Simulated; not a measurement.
# Ni4Si2O8, r2SCAN: a self-consistent calculation at fixed positions

Program: an electronic-structure code (development build), plane waves with its own PAW datasets. The cell is strained, with displaced atoms. It was generated, and needn't be a real material.

## Input

Lengths are in Å, energies in eV and positions fractional. Keys for the starting density, mixing and convergence are left out.

```yaml
crystal:
  lattice:
    - [-0.100117, 4.007764, 3.872228]
    - [3.730946, -0.012185, 3.784296]
    - [3.937397, 4.126282, -0.218635]
  atoms:
    - { symbol: Ni, position: [0.636111, 0.60704, 0.644302] }
    - { symbol: Ni, position: [0.121859, 0.627946, 0.60527] }
    - { symbol: Ni, position: [0.629385, 0.629639, 0.148003] }
    - { symbol: Ni, position: [0.628711, 0.120498, 0.636982] }
    - { symbol: Si, position: [0.016879, 0.986999, 0.994524] }
    - { symbol: Si, position: [0.258425, 0.264195, 0.231041] }
    - { symbol: O, position: [0.385416, 0.346779, 0.361541] }
    - { symbol: O, position: [0.354104, 0.875216, 0.876557] }
    - { symbol: O, position: [0.374721, 0.357706, 0.892748] }
    - { symbol: O, position: [0.880712, 0.345952, 0.879216] }
    - { symbol: O, position: [0.884645, 0.388812, 0.350067] }
    - { symbol: O, position: [0.897672, 0.856262, 0.896112] }
    - { symbol: O, position: [0.349523, 0.901143, 0.367468] }
    - { symbol: O, position: [0.873872, 0.894361, 0.349978] }
kpoints:
  mp_grid: { grid: [4, 4, 4], shift: [0.0, 0.0, 0.0] }
magnetization:
  spin_polarized: false
scf:
  occupations: { method: fermi_dirac }
  lower_state_search: "off"
hamiltonian:
  pseudopotentials: { kind: paw }
  xc: r2scan
basis:
  ecutwfc: 500
```

## Result

- Free energy: -29206.7391 eV per cell, -2086.1956 eV per atom (its zero depends on the PAW datasets)
- Energy extrapolated to zero smearing: -29206.4333 eV per cell
- Valence electrons: 128
- k-points at the start of the run: 36
- Spin: not polarised

Electrons near each atom are the smooth valence density's integral over a sphere (radii in Å: Ni 1.38, Si 1.40, O 0.95). The spheres may overlap, only waves up to 11 Å⁻¹ are summed, and the values aren't ionic charges.

| Atom | Electrons |
|---|---|
| Ni 1 | 18.01 |
| Ni 2 | 17.86 |
| Ni 3 | 18.12 |
| Ni 4 | 17.92 |
| Si 5 | 7.78 |
| Si 6 | 7.37 |
| O 7 | 5.95 |
| O 8 | 5.94 |
| O 9 | 5.90 |
| O 10 | 5.91 |
| O 11 | 5.86 |
| O 12 | 5.96 |
| O 13 | 5.89 |
| O 14 | 5.84 |

Long-wave Fourier components of the smooth valence density, as the integral over the cell of the density times exp(-iG·r), in electrons:

| h k l | d, Å | Re | Im |
|---|---|---|---|
| 0 0 1 | 4.787 | -17.8 | 16.7 |
| 1 0 0 | 4.605 | -16.8 | 19.6 |
| 0 1 0 | 4.458 | -18.3 | 17.6 |
| 1 1 1 | 4.442 | -18.1 | -16.6 |
| 1 0 1 | 4.071 | -1.96 | -0.37 |
| 1 1 0 | 3.927 | -0.05 | 0.33 |
| 0 1 1 | 3.874 | 3.54 | -0.13 |
| 1 0 -1 | 2.872 | 1.90 | 1.15 |
| 0 1 -1 | 2.871 | 1.44 | -1.10 |
| 1 1 2 | 2.842 | 2.34 | 10.2 |
| 2 1 1 | 2.783 | 1.51 | -3.02 |
| 1 -1 0 | 2.772 | 1.24 | -5.48 |
| 1 2 1 | 2.657 | 1.16 | -3.26 |
| 1 0 2 | 2.494 | 27.1 | 8.19 |

This state isn't known to be the ground state. Spin polarisation was switched off, and a magnetic state may lie much lower.
